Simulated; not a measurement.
# Th2Br8, r2SCAN: a self-consistent calculation at fixed positions

Program: an electronic-structure code (development build), plane waves with its own PAW datasets. The cell is strained, with displaced atoms. It was generated, and needn't be a real material.

## Input

Lengths are in Å, energies in eV and positions fractional. Keys for the starting density, mixing and convergence are left out.

```yaml
crystal:
  lattice:
    - [-4.53402, 4.547881, 4.05148]
    - [4.570634, -4.466746, 4.001545]
    - [4.464975, 4.397701, -3.960481]
  atoms:
    - { symbol: Th, position: [0.151894, 0.901207, 0.257413] }
    - { symbol: Th, position: [0.862571, 0.132657, 0.754056] }
    - { symbol: Br, position: [0.355177, 0.791105, 0.57887] }
    - { symbol: Br, position: [0.800505, 0.713014, 0.473068] }
    - { symbol: Br, position: [0.728279, 0.773962, 0.898703] }
    - { symbol: Br, position: [0.799223, 0.363293, 0.076779] }
    - { symbol: Br, position: [0.66075, 0.2141, 0.4573] }
    - { symbol: Br, position: [0.184051, 0.637583, 0.925256] }
    - { symbol: Br, position: [0.272258, 0.221572, 0.071217] }
    - { symbol: Br, position: [0.229963, 0.273476, 0.573581] }
kpoints:
  mp_grid: { grid: [3, 3, 3], shift: [0.0, 0.5, 0.0] }
magnetization:
  spin_polarized: false
scf:
  occupations: { method: fermi_dirac }
  lower_state_search: "off"
hamiltonian:
  pseudopotentials: { kind: paw }
  xc: r2scan
basis:
  ecutwfc: 500
```

## Result

- Free energy: -48850.9208 eV per cell, -4885.0921 eV per atom (its zero depends on the PAW datasets)
- Energy extrapolated to zero smearing: -48850.9208 eV per cell
- Valence electrons: 80
- k-points at the start of the run: 14
- Spin: not polarised

Electrons near each atom are the smooth valence density's integral over a sphere (radii in Å: Th 1.40, Br 1.40). The spheres may overlap, only waves up to 11 Å⁻¹ are summed, and the values aren't ionic charges.

| Atom | Electrons |
|---|---|
| Th 1 | 8.34 |
| Th 2 | 8.40 |
| Br 3 | 6.11 |
| Br 4 | 6.09 |
| Br 5 | 6.12 |
| Br 6 | 6.12 |
| Br 7 | 6.20 |
| Br 8 | 6.15 |
| Br 9 | 6.13 |
| Br 10 | 6.13 |

Long-wave Fourier components of the smooth valence density, as its integral over the cell times exp(-iG·r), in electrons:

| h k l | d, Å | Re | Im |
|---|---|---|---|
| 1 -1 0 | 6.406 | -1.15 | -1.93 |
| 0 0 1 | 6.307 | -1.55 | 3.72 |
| 1 0 0 | 6.045 | 8.87 | -0.12 |
| 0 1 0 | 6.039 | 7.67 | -1.34 |
| 1 0 -1 | 5.983 | 13.1 | -0.73 |
| 0 1 -1 | 5.924 | -6.39 | -0.09 |
| 1 -1 -1 | 4.517 | 18.1 | 0.64 |
| 1 -1 1 | 4.472 | -18.3 | 1.28 |
| 1 1 -1 | 4.026 | 2.42 | 1.11 |
| 2 -1 0 | 3.626 | -1.24 | -1.71 |
| 2 -1 -1 | 3.625 | -0.56 | 1.00 |
| 1 -2 0 | 3.622 | -0.39 | -0.26 |
| 0 1 1 | 3.613 | -3.98 | -0.91 |
| 1 0 1 | 3.602 | -0.30 | -0.62 |

This state isn't known to be the ground state.
